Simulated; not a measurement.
# Al7N8, r2SCAN: a self-consistent calculation at fixed positions

Program: an electronic-structure code (development build), plane waves with its own PAW datasets. The cell is a crystal's, with a point defect. It was generated, and needn't be a real material.

## Input

Lengths are in Å, energies in eV and positions fractional. Keys for the starting density, mixing and convergence are left out.

```yaml
crystal:
  lattice:
    - [0.0, 4.38336746, 4.38336746]
    - [4.38336746, 0.0, 4.38336746]
    - [4.38336746, 4.38336746, 0.0]
  atoms:
    - { symbol: Al, position: [0.0, 0.0, 0.5] }
    - { symbol: Al, position: [0.0, 0.5, 0.0] }
    - { symbol: Al, position: [0.0, 0.5, 0.5] }
    - { symbol: Al, position: [0.5, 0.0, 0.0] }
    - { symbol: Al, position: [0.5, 0.0, 0.5] }
    - { symbol: Al, position: [0.5, 0.5, 0.0] }
    - { symbol: Al, position: [0.5, 0.5, 0.5] }
    - { symbol: "N", position: [0.131379541, 0.131379541, 0.131379541], spin: 0.25 }
    - { symbol: "N", position: [0.131379541, 0.131379541, 0.605861376], spin: 0.25 }
    - { symbol: "N", position: [0.131379541, 0.605861376, 0.131379541], spin: 0.25 }
    - { symbol: "N", position: [0.125, 0.625, 0.625] }
    - { symbol: "N", position: [0.605861376, 0.131379541, 0.131379541], spin: 0.25 }
    - { symbol: "N", position: [0.625, 0.125, 0.625] }
    - { symbol: "N", position: [0.625, 0.625, 0.125] }
    - { symbol: "N", position: [0.625, 0.625, 0.625] }
kpoints:
  mp_grid: { grid: [4, 4, 4], shift: [0.0, 0.0, 0.0] }
magnetization:
  spin_polarized: true
scf:
  occupations: { method: gaussian, width: 0.0765 }
hamiltonian:
  pseudopotentials: { kind: paw }
  xc: r2scan
basis:
  ecutwfc: 500
total_charge: -2
```

## Result

- Free energy: -6863.9223 eV per cell, -457.5948 eV per atom (its zero depends on the PAW datasets)
- Energy extrapolated to zero smearing: -6863.9156 eV per cell
- Valence electrons: 63
- k-points at the start of the run: 8
- Spin: collinear
- Total spin moment of the cell: about 1.0 μB

Electrons near each atom are the smooth valence density's integral over a sphere (radii in Å: Al 1.40, N 1.02). The spheres may overlap, only waves up to 11 Å⁻¹ are summed, and the values aren't ionic charges. The spin moments are the program's own, from other spheres that don't overlap.

| Atom | Electrons | Spin moment, μB |
|---|---|---|
| Al 1 | 3.59 | 0.00 |
| Al 2 | 3.59 | 0.00 |
| Al 3 | 3.59 | 0.00 |
| Al 4 | 3.59 | 0.00 |
| Al 5 | 3.59 | 0.00 |
| Al 6 | 3.59 | 0.00 |
| Al 7 | 3.46 | 0.00 |
| N 8 | 5.09 | 0.20 |
| N 9 | 5.09 | 0.20 |
| N 10 | 5.09 | 0.20 |
| N 11 | 5.25 | 0.00 |
| N 12 | 5.09 | 0.20 |
| N 13 | 5.25 | 0.00 |
| N 14 | 5.25 | 0.00 |
| N 15 | 5.25 | 0.00 |

Long-wave Fourier components of the smooth valence density, as its integral over the cell times exp(-iG·r), in electrons:

| h k l | d, Å | Re | Im |
|---|---|---|---|
| 0 1 0 | 5.061 | -2.13 | -0.97 |
| 1 0 0 | 5.061 | -2.13 | -0.97 |
| 1 1 1 | 5.061 | -2.13 | 0.97 |
| 0 0 1 | 5.061 | -2.13 | -0.97 |
| 0 1 1 | 4.383 | -2.65 | 0.00 |
| 1 0 1 | 4.383 | -2.65 | 0.00 |
| 1 1 0 | 4.383 | -2.65 | 0.00 |
| 1 1 2 | 3.099 | -0.36 | 0.00 |
| 1 2 1 | 3.099 | -0.36 | 0.00 |
| 1 -1 0 | 3.099 | -0.36 | 0.00 |
| 2 1 1 | 3.099 | -0.36 | 0.00 |
| 0 1 -1 | 3.099 | -0.36 | 0.00 |
| 1 0 -1 | 3.099 | -0.36 | 0.00 |
| 1 1 -1 | 2.643 | -0.26 | -0.33 |

This state isn't known to be the ground state.
